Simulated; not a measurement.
# Sb4Eu4Ag3, RPBE: a self-consistent calculation at fixed positions

Program: an electronic-structure code (development build), plane waves with its own PAW datasets. The cell is a crystal's, with a point defect. It was generated, and needn't be a real material.

## Input

Lengths are in Å, energies in eV and positions fractional. Keys for the starting density, mixing and convergence are left out.

```yaml
crystal:
  lattice:
    - [7.373978, 4.288388, 0.033833]
    - [-2.3996, 4.187248, -0.010194]
    - [2.525535, 4.239454, 8.694768]
  atoms:
    - { symbol: Sb, position: [0.053307, 0.38304, 0.230674] }
    - { symbol: Sb, position: [0.539904, 0.907034, 0.242048] }
    - { symbol: Sb, position: [0.460571, 0.112285, 0.759934] }
    - { symbol: Sb, position: [0.951122, 0.663189, 0.745381] }
    - { symbol: Eu, position: [0.986472, 0.077364, 0.992351] }
    - { symbol: Eu, position: [0.503636, 0.481754, 0.978312] }
    - { symbol: Eu, position: [0.240273, 0.201577, 0.515161] }
    - { symbol: Eu, position: [0.729377, 0.795565, 0.511885] }
    - { symbol: Ag, position: [0.276606, 0.633192, 0.756633] }
    - { symbol: Ag, position: [0.799867, 0.100057, 0.753387] }
    - { symbol: Ag, position: [0.217084, 0.853955, 0.249884] }
kpoints:
  mp_grid: { grid: [3, 4, 2], shift: [0.5, 0.5, 0.5] }
magnetization:
  spin_polarized: false
scf:
  occupations: { method: fermi_dirac }
  lower_state_search: "off"
hamiltonian:
  pseudopotentials: { kind: paw }
  xc: rpbe
basis:
  ecutwfc: 420
```

## Result

- Free energy: -83857.1729 eV per cell, -7623.3794 eV per atom (its zero depends on the PAW datasets)
- Energy extrapolated to zero smearing: -83855.4285 eV per cell
- Valence electrons: 185
- k-points at the start of the run: 12
- Spin: not polarised

Electrons near each atom are the smooth valence density's integral over a sphere (radii in Å: Sb 1.40, Eu 1.40, Ag 1.40). The spheres may overlap, only waves up to 11 Å⁻¹ are summed, and the values aren't ionic charges.

| Atom | Electrons |
|---|---|
| Sb 1 | 13.09 |
| Sb 2 | 13.08 |
| Sb 3 | 13.16 |
| Sb 4 | 13.25 |
| Eu 5 | 14.65 |
| Eu 6 | 14.65 |
| Eu 7 | 14.65 |
| Eu 8 | 14.64 |
| Ag 9 | 18.04 |
| Ag 10 | 18.16 |
| Ag 11 | 18.05 |

Long-wave Fourier components of the smooth valence density, as its integral over the cell times exp(-iG·r), in electrons:

| h k l | d, Å | Re | Im |
|---|---|---|---|
| 0 0 1 | 8.683 | 3.98 | 23.4 |
| 1 0 1 | 7.680 | -17.6 | -1.65 |
| 1 0 0 | 7.632 | 4.45 | -16.7 |
| 1 0 2 | 4.807 | -5.48 | 11.8 |
| 1 0 -1 | 4.772 | 17.2 | 2.49 |
| 0 1 0 | 4.655 | 21.8 | 8.59 |
| 0 1 1 | 4.645 | -1.79 | -14.9 |
| 0 0 2 | 4.341 | -42.7 | -0.90 |
| 2 0 1 | 4.265 | 5.12 | -6.59 |
| 1 1 1 | 4.212 | 1.43 | 12.7 |
| 1 -1 0 | 4.189 | -0.96 | 19.9 |
| 2 0 2 | 3.840 | -0.17 | -5.77 |
| 2 0 0 | 3.816 | -2.99 | 3.92 |
| 1 1 2 | 3.790 | -3.50 | -7.88 |

This state isn't known to be the ground state.
